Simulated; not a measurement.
# Li2AuIn, r2SCAN: a self-consistent calculation at fixed positions

Program: an electronic-structure code (development build), plane waves with its own PAW datasets. The cell is a known structure type with other elements put in, at an estimated volume. It was generated, and needn't be a real material.

## Input

Lengths are in Å, energies in eV and positions fractional. Keys for the starting density, mixing and convergence are left out.

```yaml
crystal:
  lattice:
    - [0.0, 3.248367, 3.248367]
    - [3.248367, 0.0, 3.248367]
    - [3.248367, 3.248367, 0.0]
  atoms:
    - { symbol: Li, position: [0.25, 0.25, 0.25] }
    - { symbol: Au, position: [0.75, 0.75, 0.75] }
    - { symbol: In, position: [0.0, 0.0, 0.0] }
    - { symbol: Li, position: [0.5, 0.5, 0.5] }
kpoints:
  mp_grid: { grid: [5, 5, 5], shift: [0.0, 0.0, 0.0] }
magnetization:
  spin_polarized: false
scf:
  occupations: { method: fermi_dirac }
  lower_state_search: "off"
hamiltonian:
  pseudopotentials: { kind: paw }
  xc: r2scan
basis:
  ecutwfc: 500
```

## Result

- Free energy: -19187.6630 eV per cell, -4796.9158 eV per atom (its zero depends on the PAW datasets)
- Energy extrapolated to zero smearing: -19187.6357 eV per cell
- Valence electrons: 38
- k-points at the start of the run: 10
- Spin: not polarised

Electrons near each atom are the smooth valence density's integral over a sphere (radii in Å: Li 1.40, Au 1.40, In 1.40). The spheres may overlap, only waves up to 11 Å⁻¹ are summed, and the values aren't ionic charges.

| Atom | Electrons |
|---|---|
| Li 1 | 2.68 |
| Au 2 | 17.91 |
| In 3 | 11.55 |
| Li 4 | 2.71 |

Long-wave Fourier components of the smooth valence density, as its integral over the cell times exp(-iG·r), in electrons:

| h k l | d, Å | Re | Im |
|---|---|---|---|
| 0 0 1 | 3.751 | 6.87 | 11.8 |
| 0 1 0 | 3.751 | 6.87 | 11.8 |
| 1 0 0 | 3.751 | 6.87 | 11.8 |
| 1 1 1 | 3.751 | 6.87 | -11.8 |
| 0 1 1 | 3.248 | -4.43 | 0.00 |
| 1 0 1 | 3.248 | -4.43 | 0.00 |
| 1 1 0 | 3.248 | -4.43 | 0.00 |
| 0 1 -1 | 2.297 | 17.5 | 0.00 |
| 1 0 -1 | 2.297 | 17.5 | 0.00 |
| 1 1 2 | 2.297 | 17.5 | 0.00 |
| 1 2 1 | 2.297 | 17.5 | 0.00 |
| 1 -1 0 | 2.297 | 17.5 | 0.00 |
| 2 1 1 | 2.297 | 17.5 | 0.00 |
| 0 1 2 | 1.959 | 3.13 | -5.28 |

This state isn't known to be the ground state.
